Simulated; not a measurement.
# F6ClRb2, PBE: a self-consistent calculation at fixed positions

Program: an electronic-structure code (development build), plane waves with its own PAW datasets. The cell is a known structure type with other elements put in, then strained and with its atoms displaced. It was generated, and needn't be a real material.

## Input

Lengths are in Å, energies in eV and positions fractional. Keys for the starting density, mixing and convergence are left out.

```yaml
crystal:
  lattice:
    - [0.141867, 4.483674, 4.536186]
    - [4.584516, -0.037973, 4.716026]
    - [4.466421, 4.545419, 0.080121]
  atoms:
    - { symbol: F, position: [0.832181, 0.185582, 0.15562] }
    - { symbol: F, position: [0.184954, 0.796208, 0.228839] }
    - { symbol: F, position: [0.214753, 0.794766, 0.816808] }
    - { symbol: F, position: [0.830275, 0.211164, 0.809697] }
    - { symbol: F, position: [0.175971, 0.199624, 0.828992] }
    - { symbol: F, position: [0.815806, 0.795723, 0.190554] }
    - { symbol: Cl, position: [0.995853, 0.982312, 0.004589] }
    - { symbol: Rb, position: [0.207649, 0.267839, 0.212167] }
    - { symbol: Rb, position: [0.786101, 0.719276, 0.760944] }
kpoints:
  mp_grid: { grid: [4, 4, 4], shift: [0.0, 0.0, 0.0] }
magnetization:
  spin_polarized: false
scf:
  occupations: { method: fermi_dirac }
  lower_state_search: "off"
hamiltonian:
  pseudopotentials: { kind: paw }
  xc: pbe
basis:
  ecutwfc: 420
```

## Result

- Free energy: -12456.9805 eV per cell, -1384.1089 eV per atom (its zero depends on the PAW datasets)
- Energy extrapolated to zero smearing: -12456.9092 eV per cell
- Valence electrons: 67
- k-points at the start of the run: 36
- Spin: not polarised

Electrons near each atom are the smooth valence density's integral over a sphere (radii in Å: F 0.96, Cl 1.28, Rb 1.40). The spheres may overlap, only waves up to 11 Å⁻¹ are summed, and the values aren't ionic charges.

| Atom | Electrons |
|---|---|
| F 1 | 6.85 |
| F 2 | 6.69 |
| F 3 | 6.77 |
| F 4 | 6.79 |
| F 5 | 6.73 |
| F 6 | 6.77 |
| Cl 7 | 8.24 |
| Rb 8 | 7.44 |
| Rb 9 | 7.43 |

Long-wave Fourier components of the smooth valence density, as its integral over the cell times exp(-iG·r), in electrons:

| h k l | d, Å | Re | Im |
|---|---|---|---|
| 0 1 0 | 5.351 | 14.8 | 0.81 |
| 1 1 1 | 5.294 | 17.3 | -1.21 |
| 0 0 1 | 5.168 | 22.0 | -0.15 |
| 1 0 0 | 5.075 | 24.0 | -0.85 |
| 1 1 0 | 4.580 | 8.22 | -2.48 |
| 1 0 1 | 4.533 | 9.18 | -0.82 |
| 0 1 1 | 4.449 | 9.64 | -4.74 |
| 1 2 1 | 3.287 | 6.37 | -0.37 |
| 0 1 -1 | 3.258 | 5.10 | -1.78 |
| 2 1 1 | 3.187 | 6.89 | 1.69 |
| 1 1 2 | 3.185 | 8.10 | 3.35 |
| 1 -1 0 | 3.165 | 5.93 | 1.57 |
| 1 0 -1 | 3.103 | 8.77 | 1.40 |
| 1 2 0 | 2.813 | -1.80 | 0.20 |

This state isn't known to be the ground state.
